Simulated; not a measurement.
# Li2Co2F8, PBE: a self-consistent calculation at fixed positions

Program: an electronic-structure code (development build), plane waves with its own PAW datasets. The cell is strained, with displaced atoms. It was generated, and needn't be a real material.

## Input

Lengths are in Å, energies in eV and positions fractional. Keys for the starting density, mixing and convergence are left out.

```yaml
crystal:
  lattice:
    - [5.530367, -0.126019, -0.030651]
    - [-0.107836, 4.675322, -0.012496]
    - [-2.344358, 0.039192, 5.217726]
  atoms:
    - { symbol: Li, position: [0.509117, 0.468349, 0.983741] }
    - { symbol: Li, position: [0.504368, 0.013166, 0.522198] }
    - { symbol: Co, position: [0.966538, 0.935353, 0.982184] }
    - { symbol: Co, position: [0.027666, 0.462954, 0.47222] }
    - { symbol: F, position: [0.844793, 0.774946, 0.664133] }
    - { symbol: F, position: [0.15718, 0.295287, 0.845707] }
    - { symbol: F, position: [0.14328, 0.196415, 0.338078] }
    - { symbol: F, position: [0.904017, 0.705273, 0.221075] }
    - { symbol: F, position: [0.30315, 0.647405, 0.647411] }
    - { symbol: F, position: [0.638592, 0.223212, 0.899592] }
    - { symbol: F, position: [0.667954, 0.306491, 0.386916] }
    - { symbol: F, position: [0.365039, 0.830175, 0.11563] }
kpoints:
  mp_grid: { grid: [4, 4, 4], shift: [0.0, 0.5, 0.0] }
magnetization:
  spin_polarized: false
scf:
  occupations: { method: fermi_dirac }
  lower_state_search: "off"
hamiltonian:
  pseudopotentials: { kind: paw }
  xc: pbe
basis:
  ecutwfc: 420
```

## Result

- Free energy: -17128.2625 eV per cell, -1427.3552 eV per atom (its zero depends on the PAW datasets)
- Energy extrapolated to zero smearing: -17128.1387 eV per cell
- Valence electrons: 96
- k-points at the start of the run: 32
- Spin: not polarised

Electrons near each atom are the smooth valence density's integral over a sphere (radii in Å: Li 1.40, Co 1.39, F 0.96). The spheres may overlap, only waves up to 11 Å⁻¹ are summed, and the values aren't ionic charges.

| Atom | Electrons |
|---|---|
| Li 1 | 4.75 |
| Li 2 | 3.03 |
| Co 3 | 16.65 |
| Co 4 | 18.36 |
| F 5 | 6.67 |
| F 6 | 6.63 |
| F 7 | 6.72 |
| F 8 | 6.77 |
| F 9 | 6.80 |
| F 10 | 6.69 |
| F 11 | 6.67 |
| F 12 | 6.61 |

Long-wave Fourier components of the smooth valence density, as its integral over the cell times exp(-iG·r), in electrons:

| h k l | d, Å | Re | Im |
|---|---|---|---|
| 0 0 1 | 5.205 | -0.35 | -0.81 |
| 1 0 0 | 5.028 | 26.9 | -1.07 |
| 1 0 -1 | 4.726 | -4.55 | 5.94 |
| 0 1 0 | 4.672 | -3.11 | 0.26 |
| 1 -1 0 | 3.500 | -0.74 | -0.99 |
| 0 1 -1 | 3.486 | 25.6 | 5.94 |
| 0 1 1 | 3.467 | 23.5 | 6.43 |
| 1 -1 -1 | 3.384 | 29.7 | -12.5 |
| 1 1 0 | 3.350 | -2.53 | 9.96 |
| 1 1 -1 | 3.264 | 33.9 | 2.50 |
| 1 0 1 | 3.041 | -2.65 | -0.30 |
| 1 0 -2 | 2.842 | 14.1 | -5.54 |
| 2 0 -1 | 2.755 | 3.88 | 14.3 |
| 0 0 2 | 2.602 | 15.7 | 9.33 |

This state isn't known to be the ground state.
